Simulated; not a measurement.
# F6PtMn, r2SCAN: a self-consistent calculation at fixed positions

Program: an electronic-structure code (development build), plane waves with its own PAW datasets. The cell is strained, with displaced atoms. It was generated, and needn't be a real material.

## Input

Lengths are in Å, energies in eV and positions fractional. Keys for the starting density, mixing and convergence are left out.

```yaml
crystal:
  lattice:
    - [5.180664, 0.082904, -0.086883]
    - [-2.518535, 4.562823, 0.141096]
    - [-0.128831, -2.964432, 4.456577]
  atoms:
    - { symbol: F, position: [0.251791, 0.89272, 0.753854] }
    - { symbol: F, position: [0.880741, 0.109184, 0.75326] }
    - { symbol: F, position: [0.664368, 0.528341, 0.765619] }
    - { symbol: F, position: [0.756861, 0.102911, 0.236925] }
    - { symbol: F, position: [0.112137, 0.89907, 0.249911] }
    - { symbol: F, position: [0.353475, 0.498089, 0.241268] }
    - { symbol: Pt, position: [0.005642, 0.013183, 0.005929] }
    - { symbol: Mn, position: [0.504126, 0.997381, 0.500601] }
kpoints:
  mp_grid: { grid: [4, 5, 4], shift: [0.5, 0.5, 0.0] }
magnetization:
  spin_polarized: false
scf:
  occupations: { method: methfessel_paxton, width: 0.0515 }
  lower_state_search: "off"
hamiltonian:
  pseudopotentials: { kind: paw }
  xc: r2scan
basis:
  ecutwfc: 500
```

## Result

- Free energy: -21294.2213 eV per cell, -2661.7777 eV per atom (its zero depends on the PAW datasets)
- Energy extrapolated to zero smearing: -21294.2193 eV per cell
- Valence electrons: 75
- k-points at the start of the run: 40
- Spin: not polarised

Electrons near each atom are the smooth valence density's integral over a sphere (radii in Å: F 0.96, Pt 1.40, Mn 1.40). The spheres may overlap, only waves up to 11 Å⁻¹ are summed, and the values aren't ionic charges.

| Atom | Electrons |
|---|---|
| F 1 | 6.73 |
| F 2 | 6.84 |
| F 3 | 6.73 |
| F 4 | 6.77 |
| F 5 | 6.83 |
| F 6 | 6.74 |
| Pt 7 | 17.93 |
| Mn 8 | 14.41 |

Long-wave Fourier components of the smooth valence density, as its integral over the cell times exp(-iG·r), in electrons:

| h k l | d, Å | Re | Im |
|---|---|---|---|
| 0 0 1 | 4.516 | 3.26 | -0.45 |
| 1 0 0 | 4.323 | 3.93 | 0.42 |
| 0 1 -1 | 4.296 | 2.26 | -0.88 |
| 1 -1 0 | 4.295 | 4.11 | 1.76 |
| 0 1 0 | 3.888 | 31.3 | 0.04 |
| 1 0 -1 | 3.808 | 29.5 | 0.39 |
| 1 -1 1 | 3.632 | 30.6 | -0.91 |
| 1 -1 -1 | 2.766 | 13.7 | 1.29 |
| 1 0 1 | 2.711 | 13.9 | -0.36 |
| 1 1 -1 | 2.677 | 3.76 | 0.52 |
| 0 1 -2 | 2.670 | 13.7 | 0.13 |
| 1 -2 1 | 2.601 | 4.17 | -1.05 |
| 2 -1 0 | 2.588 | 8.12 | -0.43 |
| 0 1 1 | 2.382 | -1.71 | -1.39 |

This state isn't known to be the ground state.
